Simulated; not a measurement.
# Bi2Mo4, a composed functional: a self-consistent calculation at fixed positions

Program: an electronic-structure code (development build), plane waves with its own PAW datasets. The cell is a known structure type with other elements put in, then strained and with its atoms displaced. It was generated, and needn't be a real material.

## Input

Lengths are in Å, energies in eV and positions fractional. Keys for the starting density, mixing and convergence are left out.

```yaml
crystal:
  lattice:
    - [0.032992, 3.969378, 4.031119]
    - [4.038812, 0.026823, 4.037289]
    - [4.052027, 3.988762, 0.013608]
  atoms:
    - { symbol: Bi, position: [0.004948, 0.99183, 0.99726] }
    - { symbol: Bi, position: [0.253715, 0.248021, 0.252443] }
    - { symbol: Mo, position: [0.627526, 0.647389, 0.605317] }
    - { symbol: Mo, position: [0.129182, 0.595286, 0.631399] }
    - { symbol: Mo, position: [0.61937, 0.598044, 0.131312] }
    - { symbol: Mo, position: [0.616004, 0.106536, 0.645729] }
kpoints:
  mp_grid: { grid: [4, 4, 4], shift: [0.0, 0.5, 0.0] }
magnetization:
  spin_polarized: false
scf:
  occupations: { method: fermi_dirac }
  lower_state_search: "off"
hamiltonian:
  pseudopotentials: { kind: paw }
  xc: { exchange: { slater: 0.47, rpw86: 0.53 }, correlation: pbe }
basis:
  ecutwfc: 420
```

## Result

- Free energy: -44105.5109 eV per cell, -7350.9185 eV per atom (its zero depends on the PAW datasets)
- Energy extrapolated to zero smearing: -44105.4106 eV per cell
- Valence electrons: 86
- k-points at the start of the run: 32
- Spin: not polarised

Electrons near each atom are the smooth valence density's integral over a sphere (radii in Å: Bi 1.40, Mo 1.40). The spheres may overlap, only waves up to 11 Å⁻¹ are summed, and the values aren't ionic charges.

| Atom | Electrons |
|---|---|
| Bi 1 | 12.78 |
| Bi 2 | 12.77 |
| Mo 3 | 12.52 |
| Mo 4 | 12.53 |
| Mo 5 | 12.52 |
| Mo 6 | 12.54 |

Long-wave Fourier components of the smooth valence density, as its integral over the cell times exp(-iG·r), in electrons:

| h k l | d, Å | Re | Im |
|---|---|---|---|
| 1 1 1 | 4.655 | -0.85 | -6.21 |
| 0 0 1 | 4.634 | -4.02 | 4.15 |
| 0 1 0 | 4.614 | -4.38 | 3.60 |
| 1 0 0 | 4.604 | -5.04 | 2.89 |
| 0 1 1 | 4.029 | 0.11 | 0.74 |
| 1 1 0 | 4.027 | -2.82 | 0.36 |
| 1 0 1 | 3.966 | 1.03 | 0.31 |
| 1 2 1 | 2.855 | 14.4 | 5.30 |
| 1 1 2 | 2.843 | 15.0 | -1.45 |
| 1 0 -1 | 2.841 | 14.7 | -0.70 |
| 2 1 1 | 2.828 | 14.7 | 1.58 |
| 0 1 -1 | 2.823 | 14.7 | -3.03 |
| 1 -1 0 | 2.810 | 14.7 | 1.02 |
| 1 2 2 | 2.437 | 14.1 | -13.7 |

This state isn't known to be the ground state.
